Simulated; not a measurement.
# Ca4OSb2, PBE: a self-consistent calculation at fixed positions

Program: an electronic-structure code (development build), plane waves with its own PAW datasets. The cell is a slab in vacuum. It was generated, and needn't be a real material.

## Input

Lengths are in Å, energies in eV and positions fractional. Keys for the starting density, mixing and convergence are left out.

```yaml
crystal:
  lattice:
    - [4.517263, 0.0, 0.0]
    - [0.07294, 4.483425, 0.0]
    - [0.0, 0.0, 22.27548839]
  atoms:
    - { symbol: Ca, position: [0.747835, 0.254089, 0.50436296] }
    - { symbol: Ca, position: [0.274193, 0.71065, 0.4984504] }
    - { symbol: Ca, position: [0.743076, 0.782131, 0.61841465] }
    - { symbol: Ca, position: [0.805631, 0.800423, 0.38158535] }
    - { symbol: O, position: [0.756489, 0.783139, 0.49461085] }
    - { symbol: Sb, position: [0.22682, 0.271965, 0.39829308] }
    - { symbol: Sb, position: [0.26132, 0.343227, 0.595964] }
kpoints:
  mp_grid: { grid: [4, 4, 1], shift: [0.5, 0.0, 0.0] }
magnetization:
  spin_polarized: false
scf:
  occupations: { method: gaussian, width: 0.1394 }
  lower_state_search: "off"
hamiltonian:
  pseudopotentials: { kind: paw }
  xc: pbe
efield:
  axis: 3
  dipole_correction: true
  amplitude: -0.191
basis:
  ecutwfc: 420
```

## Result

- Free energy: -20810.3252 eV per cell, -2972.9036 eV per atom (its zero depends on the PAW datasets)
- Energy extrapolated to zero smearing: -20810.3252 eV per cell
- Valence electrons: 76
- k-points at the start of the run: 8
- Spin: not polarised

Electrons near each atom are the smooth valence density's integral over a sphere (radii in Å: Ca 1.40, O 0.95, Sb 1.40). The spheres may overlap, only waves up to 11 Å⁻¹ are summed, and the values aren't ionic charges.

| Atom | Electrons |
|---|---|
| Ca 1 | 8.78 |
| Ca 2 | 8.80 |
| Ca 3 | 8.42 |
| Ca 4 | 8.46 |
| O 5 | 5.69 |
| Sb 6 | 13.30 |
| Sb 7 | 13.36 |

Long-wave Fourier components of the smooth valence density, as its integral over the cell times exp(-iG·r), in electrons:

| h k l | d, Å | Re | Im |
|---|---|---|---|
| 0 0 1 | 22.276 | -64.4 | -0.45 |
| 0 0 2 | 11.138 | 35.7 | 0.42 |
| 0 0 3 | 7.425 | -4.79 | 0.23 |
| 0 0 4 | 5.569 | -14.3 | -1.18 |
| 1 0 0 | 4.517 | 2.05 | -3.98 |
| 0 1 0 | 4.483 | -5.34 | -2.50 |
| 0 0 5 | 4.455 | 15.7 | 1.79 |
| 1 0 1 | 4.427 | -1.92 | -0.25 |
| 1 0 -1 | 4.427 | -0.65 | 6.50 |
| 0 1 1 | 4.395 | 3.71 | -1.31 |
| 0 1 -1 | 4.395 | 5.82 | 5.27 |
| 1 0 2 | 4.186 | 0.16 | 4.49 |
| 1 0 -2 | 4.186 | -1.31 | -5.61 |
| 0 1 2 | 4.159 | -1.93 | 4.93 |

This state isn't known to be the ground state.
